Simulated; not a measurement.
# NiYb2, r2SCAN: a self-consistent calculation at fixed positions

Program: an electronic-structure code (development build), plane waves with its own PAW datasets. The cell is a known structure type with other elements put in, at an estimated volume. It was generated, and needn't be a real material.

## Input

Lengths are in Å, energies in eV and positions fractional. Keys for the starting density, mixing and convergence are left out.

```yaml
crystal:
  lattice:
    - [1.71846903, 2.97647502, 0.0]
    - [-1.71846903, 2.97647502, 0.0]
    - [0.0, 0.0, 5.49814343]
  atoms:
    - { symbol: Ni, position: [0.0, 0.0, 0.0] }
    - { symbol: Yb, position: [0.33333, 0.33334, 0.2393] }
    - { symbol: Yb, position: [0.66667, 0.66666, 0.7607] }
kpoints:
  mp_grid: { grid: [6, 6, 4], shift: [0.0, 0.0, 0.5] }
magnetization:
  spin_polarized: true
scf:
  occupations: { method: fermi_dirac }
hamiltonian:
  pseudopotentials: { kind: paw }
  xc: r2scan
basis:
  ecutwfc: 500
```

## Result

- Free energy: -33455.2932 eV per cell, -11151.7644 eV per atom (its zero depends on the PAW datasets)
- Energy extrapolated to zero smearing: -33455.2226 eV per cell
- Valence electrons: 66
- k-points at the start of the run: 20
- Spin: collinear, with every site's spin moment under 0.01 μB

Electrons near each atom are the smooth valence density's integral over a sphere (radii in Å: Ni 1.38, Yb 1.40). The spheres may overlap, only waves up to 11 Å⁻¹ are summed, and the values aren't ionic charges.

| Atom | Electrons |
|---|---|
| Ni 1 | 18.49 |
| Yb 2 | 22.51 |
| Yb 3 | 22.51 |

Long-wave Fourier components of the smooth valence density, as its integral over the cell times exp(-iG·r), in electrons:

| h k l | d, Å | Re | Im |
|---|---|---|---|
| 0 0 1 | 5.498 | 19.4 | 0.00 |
| 0 1 0 | 2.977 | -2.68 | 0.00 |
| 1 0 0 | 2.977 | -2.68 | 0.00 |
| 1 1 0 | 2.977 | -2.68 | 0.00 |
| 0 0 2 | 2.749 | -17.8 | 0.00 |
| 0 1 1 | 2.618 | -14.4 | 0.00 |
| 0 1 -1 | 2.618 | 37.7 | 0.00 |
| 1 0 1 | 2.618 | -14.4 | 0.00 |
| 1 0 -1 | 2.618 | 37.7 | 0.00 |
| 1 1 1 | 2.618 | 37.7 | 0.00 |
| 1 1 -1 | 2.618 | -14.4 | 0.00 |
| 0 1 2 | 2.019 | 19.8 | 0.00 |
| 0 1 -2 | 2.019 | 25.2 | 0.00 |
| 1 0 2 | 2.019 | 19.8 | 0.00 |

This state isn't known to be the ground state.
